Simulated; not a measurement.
# Ni2In3S8, PBE: a self-consistent calculation at fixed positions

Program: an electronic-structure code (development build), plane waves with its own PAW datasets. The cell is a stack of two films. It was generated, and needn't be a real material.

## Input

Lengths are in Å, energies in eV and positions fractional. Keys for the starting density, mixing and convergence are left out.

```yaml
crystal:
  lattice:
    - [4.461946, -0.022151, -0.026454]
    - [2.211788, 3.801193, 0.016968]
    - [-0.122048, 0.16086, 20.383859]
  atoms:
    - { symbol: Ni, position: [0.568367, 0.554096, 0.162672] }
    - { symbol: Ni, position: [0.896668, 0.88777, 0.09236] }
    - { symbol: In, position: [0.556075, 0.563219, 0.036249] }
    - { symbol: In, position: [0.904013, 0.873522, 0.21809] }
    - { symbol: In, position: [0.236741, 0.223534, 0.126127] }
    - { symbol: S, position: [0.444132, 0.220123, 0.338824] }
    - { symbol: S, position: [0.436921, 0.231777, 0.688645] }
    - { symbol: S, position: [0.773223, 0.549091, 0.510177] }
    - { symbol: S, position: [0.772613, 0.555932, 0.8629] }
    - { symbol: S, position: [0.464484, 0.215779, 0.554928] }
    - { symbol: S, position: [0.43989, 0.219326, 0.906788] }
    - { symbol: S, position: [0.770409, 0.552461, 0.379348] }
    - { symbol: S, position: [0.770739, 0.554045, 0.728887] }
kpoints:
  mp_grid: { grid: [5, 5, 1], shift: [0.5, 0.0, 0.0] }
magnetization:
  spin_polarized: false
scf:
  occupations: { method: fermi_dirac }
  lower_state_search: "off"
hamiltonian:
  pseudopotentials: { kind: paw }
  xc: pbe
basis:
  ecutwfc: 420
```

## Result

- Free energy: -35680.0821 eV per cell, -2744.6217 eV per atom (its zero depends on the PAW datasets)
- Energy extrapolated to zero smearing: -35679.8894 eV per cell
- Valence electrons: 123
- k-points at the start of the run: 13
- Spin: not polarised

Electrons near each atom are the smooth valence density's integral over a sphere (radii in Å: Ni 1.38, In 1.40, S 1.32). The spheres may overlap, only waves up to 11 Å⁻¹ are summed, and the values aren't ionic charges.

| Atom | Electrons |
|---|---|
| Ni 1 | 17.57 |
| Ni 2 | 17.59 |
| In 3 | 11.35 |
| In 4 | 11.36 |
| In 5 | 11.64 |
| S 6 | 4.88 |
| S 7 | 4.84 |
| S 8 | 4.84 |
| S 9 | 4.83 |
| S 10 | 4.84 |
| S 11 | 4.86 |
| S 12 | 4.86 |
| S 13 | 4.85 |

Long-wave Fourier components of the smooth valence density, as its integral over the cell times exp(-iG·r), in electrons:

| h k l | d, Å | Re | Im |
|---|---|---|---|
| 0 0 1 | 20.381 | 35.2 | -37.2 |
| 0 0 2 | 10.190 | -1.81 | -42.4 |
| 0 0 3 | 6.794 | -23.5 | -21.8 |
| 0 0 4 | 5.095 | -22.8 | 0.88 |
| 0 0 5 | 4.076 | -15.8 | 13.5 |
| 1 0 0 | 3.867 | -13.4 | 23.9 |
| 1 1 0 | 3.834 | 0.20 | 4.53 |
| 1 0 -1 | 3.812 | -7.40 | 8.57 |
| 0 1 0 | 3.812 | -13.9 | 6.51 |
| 1 0 1 | 3.787 | 6.48 | 1.99 |
| 1 1 -1 | 3.770 | 6.72 | 12.8 |
| 1 1 1 | 3.767 | 17.2 | -9.45 |
| 0 1 1 | 3.757 | 12.0 | 8.63 |
| 0 1 -1 | 3.736 | -12.4 | 13.9 |

This state isn't known to be the ground state.
